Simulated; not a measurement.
# La2Ir2Sc2O2, a composed functional +U: a self-consistent calculation at fixed positions

Program: an electronic-structure code (development build), plane waves with its own PAW datasets. The cell is a known structure type with other elements put in, at an estimated volume. It was generated, and needn't be a real material.

## Input

Lengths are in Å, energies in eV and positions fractional. Keys for the starting density, mixing and convergence are left out.

```yaml
crystal:
  lattice:
    - [4.028625, 0.0, 0.0]
    - [0.0, 4.028625, 0.0]
    - [0.0, 0.0, 8.958338]
  atoms:
    - { symbol: La, position: [0.25, 0.25, 0.1365] }
    - { symbol: La, position: [0.75, 0.75, 0.8635] }
    - { symbol: Ir, position: [0.75, 0.25, 0.5] }
    - { symbol: Ir, position: [0.25, 0.75, 0.5] }
    - { symbol: Sc, position: [0.25, 0.25, 0.6625] }
    - { symbol: Sc, position: [0.75, 0.75, 0.3375] }
    - { symbol: O, position: [0.75, 0.25, 0.0] }
    - { symbol: O, position: [0.25, 0.75, 0.0] }
kpoints:
  mp_grid: { grid: [5, 5, 2], shift: [0.0, 0.0, 0.0] }
magnetization:
  spin_polarized: false
scf:
  occupations: { method: fermi_dirac, width: 0.0196 }
  lower_state_search: "off"
hamiltonian:
  pseudopotentials: { kind: paw }
  xc: { exchange: r2scan, correlation: pbe }
  hubbard:
    projectors: all-electron-ortho-atomic
    sites: [{ species: Sc, l: d, u_eff: 5.45 }]
basis:
  ecutwfc: 500
```

## Result

- Free energy: -41838.1950 eV per cell, -5229.7744 eV per atom (its zero depends on the PAW datasets)
- Energy extrapolated to zero smearing: -41838.1897 eV per cell
- Valence electrons: 90
- k-points at the start of the run: 12
- Spin: not polarised

Electrons near each atom are the smooth valence density's integral over a sphere (radii in Å: La 1.40, Ir 1.40, Sc 1.40, O 0.95). The spheres may overlap, only waves up to 11 Å⁻¹ are summed, and the values aren't ionic charges.

| Atom | Electrons |
|---|---|
| La 1 | 8.37 |
| La 2 | 8.37 |
| Ir 3 | 16.35 |
| Ir 4 | 16.35 |
| Sc 5 | 10.02 |
| Sc 6 | 10.02 |
| O 7 | 5.77 |
| O 8 | 5.77 |

Eigenvalues of the Hubbard occupation matrices (for one spin):

- Sc 5 3d: 0.10 0.12 0.15 0.15 0.27
- Sc 6 3d: 0.10 0.12 0.15 0.15 0.27

Long-wave Fourier components of the smooth valence density, as its integral over the cell times exp(-iG·r), in electrons:

| h k l | d, Å | Re | Im |
|---|---|---|---|
| 0 0 1 | 8.958 | -18.4 | 0.00 |
| 0 0 2 | 4.479 | 28.2 | 0.00 |
| 0 1 1 | 3.674 | 4.07 | 0.00 |
| 0 1 -1 | 3.674 | -4.07 | 0.00 |
| 1 0 1 | 3.674 | 4.07 | 0.00 |
| 1 0 -1 | 3.674 | -4.07 | 0.00 |
| 0 1 2 | 2.995 | -19.3 | 0.00 |
| 0 1 -2 | 2.995 | 19.3 | 0.00 |
| 1 0 2 | 2.995 | -19.3 | 0.00 |
| 1 0 -2 | 2.995 | 19.3 | 0.00 |
| 0 0 3 | 2.986 | -4.56 | 0.00 |
| 1 1 0 | 2.849 | 8.85 | 0.00 |
| 1 -1 0 | 2.849 | -8.85 | 0.00 |
| 1 1 1 | 2.715 | -7.89 | 0.00 |

This state isn't known to be the ground state.
